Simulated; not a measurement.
# PtGdSe2Na2Cu2, PBE +U: a self-consistent calculation at fixed positions

Program: an electronic-structure code (development build), plane waves with its own PAW datasets. The cell is a stack of two films. It was generated, and needn't be a real material.

## Input

Lengths are in Å, energies in eV and positions fractional. Keys for the starting density, mixing and convergence are left out.

```yaml
crystal:
  lattice:
    - [3.764948, 0.002421, 0.003115]
    - [0.002884, 4.480757, 0.003754]
    - [0.008372, 0.008472, 10.116717]
  atoms:
    - { symbol: Pt, position: [0.031089, 0.936666, 0.137877] }
    - { symbol: Gd, position: [0.52, 0.36201, 0.118887] }
    - { symbol: Se, position: [0.546143, 0.0897, 0.366564] }
    - { symbol: Se, position: [0.004978, 0.634021, 0.729629] }
    - { symbol: Na, position: [0.541702, 0.043858, 0.657236] }
    - { symbol: Na, position: [0.047836, 0.557619, 0.475506] }
    - { symbol: Cu, position: [0.958421, 0.135376, 0.871193] }
    - { symbol: Cu, position: [0.581951, 0.58787, 0.887323] }
kpoints:
  mp_grid: { grid: [5, 4, 2], shift: [0.0, 0.5, 0.5] }
magnetization:
  spin_polarized: true
scf:
  occupations: { method: fermi_dirac, width: 0.0296 }
hamiltonian:
  pseudopotentials: { kind: paw }
  xc: pbe
  hubbard: { projectors: atomic, sites: [{ species: Cu, l: d, u_eff: 5.5 }] }
basis:
  ecutwfc: 420
```

## Result

- Free energy: -49018.7902 eV per cell, -6127.3488 eV per atom (its zero depends on the PAW datasets)
- Energy extrapolated to zero smearing: -49018.7853 eV per cell
- Valence electrons: 124
- k-points at the start of the run: 20
- Spin: collinear
- Total spin moment of the cell: about 7.1 μB

Electrons near each atom are the smooth valence density's integral over a sphere (radii in Å: Pt 1.40, Gd 1.40, Se 1.40, Na 1.40, Cu 1.40). The spheres may overlap, only waves up to 11 Å⁻¹ are summed, and the values aren't ionic charges. The spin moments are the program's own, from other spheres that don't overlap.

| Atom | Electrons | Spin moment, μB |
|---|---|---|
| Pt 1 | 16.92 | 0.01 |
| Gd 2 | 15.87 | 6.85 |
| Se 3 | 14.99 | -0.02 |
| Se 4 | 15.21 | 0.00 |
| Na 5 | 8.40 | 0.00 |
| Na 6 | 8.34 | 0.00 |
| Cu 7 | 18.35 | 0.00 |
| Cu 8 | 18.58 | 0.01 |

Long-wave Fourier components of the smooth valence density, as its integral over the cell times exp(-iG·r), in electrons:

| h k l | d, Å | Re | Im |
|---|---|---|---|
| 0 0 1 | 10.117 | 24.8 | 10.5 |
| 0 0 2 | 5.058 | -9.81 | 10.5 |
| 0 1 0 | 4.481 | 3.90 | -5.24 |
| 0 1 1 | 4.099 | -16.3 | -18.7 |
| 0 1 -1 | 4.094 | 7.65 | 10.9 |
| 1 0 0 | 3.765 | 2.47 | 13.9 |
| 1 0 1 | 3.530 | -5.02 | 21.4 |
| 1 0 -1 | 3.527 | 10.4 | -7.50 |
| 0 0 3 | 3.372 | -22.3 | -11.9 |
| 0 1 2 | 3.357 | -1.62 | -6.92 |
| 0 1 -2 | 3.351 | -12.6 | -1.58 |
| 1 0 2 | 3.023 | -18.7 | -5.30 |
| 1 0 -2 | 3.018 | 6.79 | 2.94 |
| 1 1 0 | 2.884 | 11.9 | 11.9 |

This state isn't known to be the ground state.
